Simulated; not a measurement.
# Eu2Cu2Hf2S6, r2SCAN: a self-consistent calculation at fixed positions

Program: an electronic-structure code (development build), plane waves with its own PAW datasets. The cell is a known structure type with other elements put in, then strained and with its atoms displaced. It was generated, and needn't be a real material.

## Input

Lengths are in Å, energies in eV and positions fractional. Keys for the starting density, mixing and convergence are left out.

```yaml
crystal:
  lattice:
    - [3.561401, 0.003861, 0.092209]
    - [1.773424, -6.629215, 0.092801]
    - [-0.242269, 0.065097, -9.678101]
  atoms:
    - { symbol: Eu, position: [0.732551, 0.522876, 0.747791] }
    - { symbol: Eu, position: [0.252993, 0.481511, 0.244154] }
    - { symbol: Cu, position: [0.459616, 0.072142, 0.748384] }
    - { symbol: Cu, position: [0.526501, 0.929981, 0.259377] }
    - { symbol: Hf, position: [0.017507, 0.98699, 0.002038] }
    - { symbol: Hf, position: [0.014067, 0.999296, 0.498813] }
    - { symbol: S, position: [0.063273, 0.869559, 0.756173] }
    - { symbol: S, position: [0.928148, 0.131818, 0.245394] }
    - { symbol: S, position: [0.386328, 0.239173, 0.954807] }
    - { symbol: S, position: [0.634279, 0.750933, 0.449528] }
    - { symbol: S, position: [0.630842, 0.755268, 0.050263] }
    - { symbol: S, position: [0.3599, 0.248881, 0.542993] }
kpoints:
  mp_grid: { grid: [5, 3, 2], shift: [0.5, 0.5, 0.5] }
magnetization:
  spin_polarized: false
scf:
  occupations: { method: fermi_dirac, width: 0.0449 }
  lower_state_search: standard
hamiltonian:
  pseudopotentials: { kind: paw }
  xc: r2scan
basis:
  ecutwfc: 500
```

## Result

- Free energy: -67725.4209 eV per cell, -5643.7851 eV per atom (its zero depends on the PAW datasets)
- Energy extrapolated to zero smearing: -67725.3644 eV per cell
- Valence electrons: 160
- k-points at the start of the run: 15
- Spin: not polarised

Electrons near each atom are the smooth valence density's integral over a sphere (radii in Å: Eu 1.40, Cu 1.40, Hf 1.40, S 1.32). The spheres may overlap, only waves up to 11 Å⁻¹ are summed, and the values aren't ionic charges.

| Atom | Electrons |
|---|---|
| Eu 1 | 14.74 |
| Eu 2 | 14.74 |
| Cu 3 | 19.06 |
| Cu 4 | 19.14 |
| Hf 5 | 24.33 |
| Hf 6 | 24.22 |
| S 7 | 5.71 |
| S 8 | 5.70 |
| S 9 | 5.59 |
| S 10 | 5.64 |
| S 11 | 5.66 |
| S 12 | 5.60 |

Long-wave Fourier components of the smooth valence density, as its integral over the cell times exp(-iG·r), in electrons:

| h k l | d, Å | Re | Im |
|---|---|---|---|
| 0 0 1 | 9.668 | -0.55 | -0.89 |
| 0 1 0 | 6.631 | 57.5 | 2.18 |
| 0 1 -1 | 5.504 | -10.9 | 1.77 |
| 0 1 1 | 5.433 | 9.18 | 0.94 |
| 0 0 2 | 4.834 | -10.5 | 0.29 |
| 0 1 -2 | 3.932 | 31.2 | -1.20 |
| 0 1 2 | 3.881 | 28.4 | 3.84 |
| 1 0 0 | 3.439 | 3.05 | -4.81 |
| 1 1 0 | 3.434 | 2.60 | -3.06 |
| 0 2 0 | 3.315 | 63.1 | 2.13 |
| 1 1 -1 | 3.291 | -7.37 | 1.90 |
| 1 0 -1 | 3.288 | 10.1 | 0.17 |
| 0 0 3 | 3.223 | 1.72 | -1.84 |
| 1 0 1 | 3.194 | -8.29 | -1.59 |

This state isn't known to be the ground state.
